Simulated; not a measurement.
# YPt2Si2, r2SCAN: a self-consistent calculation at fixed positions

Program: an electronic-structure code (development build), plane waves with its own PAW datasets. The cell is a crystal's, with a point defect. It was generated, and needn't be a real material.

## Input

Lengths are in Å, energies in eV and positions fractional. Keys for the starting density, mixing and convergence are left out.

```yaml
crystal:
  lattice:
    - [0.093448, 4.36831, 0.004401]
    - [4.275836, 0.093448, -0.071766]
    - [2.269278, 2.225689, -5.000439]
  atoms:
    - { symbol: "Y", position: [0.978361, 0.02489, 0.023164] }
    - { symbol: Pt, position: [0.360212, 0.36693, 0.247771] }
    - { symbol: Si, position: [0.655985, 0.635029, 0.760274] }
    - { symbol: Pt, position: [0.746311, 0.240073, 0.493456] }
    - { symbol: Si, position: [0.217136, 0.719047, 0.52886] }
kpoints:
  mp_grid: { grid: [5, 5, 4], shift: [0.5, 0.5, 0.0] }
magnetization:
  spin_polarized: false
scf:
  occupations: { method: fermi_dirac }
  lower_state_search: "off"
hamiltonian:
  pseudopotentials: { kind: paw }
  xc: r2scan
basis:
  ecutwfc: 500
```

## Result

- Free energy: -30214.8692 eV per cell, -6042.9738 eV per atom (its zero depends on the PAW datasets)
- Energy extrapolated to zero smearing: -30214.8229 eV per cell
- Valence electrons: 55
- k-points at the start of the run: 51
- Spin: not polarised

Electrons near each atom are the smooth valence density's integral over a sphere (radii in Å: Y 1.40, Pt 1.40, Si 1.40). The spheres may overlap, only waves up to 11 Å⁻¹ are summed, and the values aren't ionic charges.

| Atom | Electrons |
|---|---|
| Y 1 | 8.73 |
| Pt 2 | 17.31 |
| Si 3 | 3.68 |
| Pt 4 | 17.26 |
| Si 5 | 3.47 |

Long-wave Fourier components of the smooth valence density, as the integral over the cell of the density times exp(-iG·r), in electrons:

| h k l | d, Å | Re | Im |
|---|---|---|---|
| 0 0 1 | 4.965 | -9.02 | -13.7 |
| 1 0 0 | 4.001 | -2.78 | 3.77 |
| 1 0 1 | 3.991 | -4.52 | -4.08 |
| 0 1 1 | 3.973 | -6.49 | 17.0 |
| 0 1 0 | 3.876 | -3.06 | -20.8 |
| 1 1 1 | 3.121 | 5.19 | -1.29 |
| 1 -1 0 | 2.989 | 4.79 | 2.24 |
| 1 1 2 | 2.670 | 16.4 | -8.58 |
| 0 1 2 | 2.660 | 12.1 | -4.01 |
| 1 0 -1 | 2.641 | 11.6 | -13.6 |
| 1 0 2 | 2.633 | 9.35 | 15.0 |
| 1 1 0 | 2.616 | 12.8 | 9.75 |
| 1 -1 -1 | 2.590 | 13.5 | 9.92 |
| 0 1 -1 | 2.574 | 11.4 | 2.78 |

This state isn't known to be the ground state.
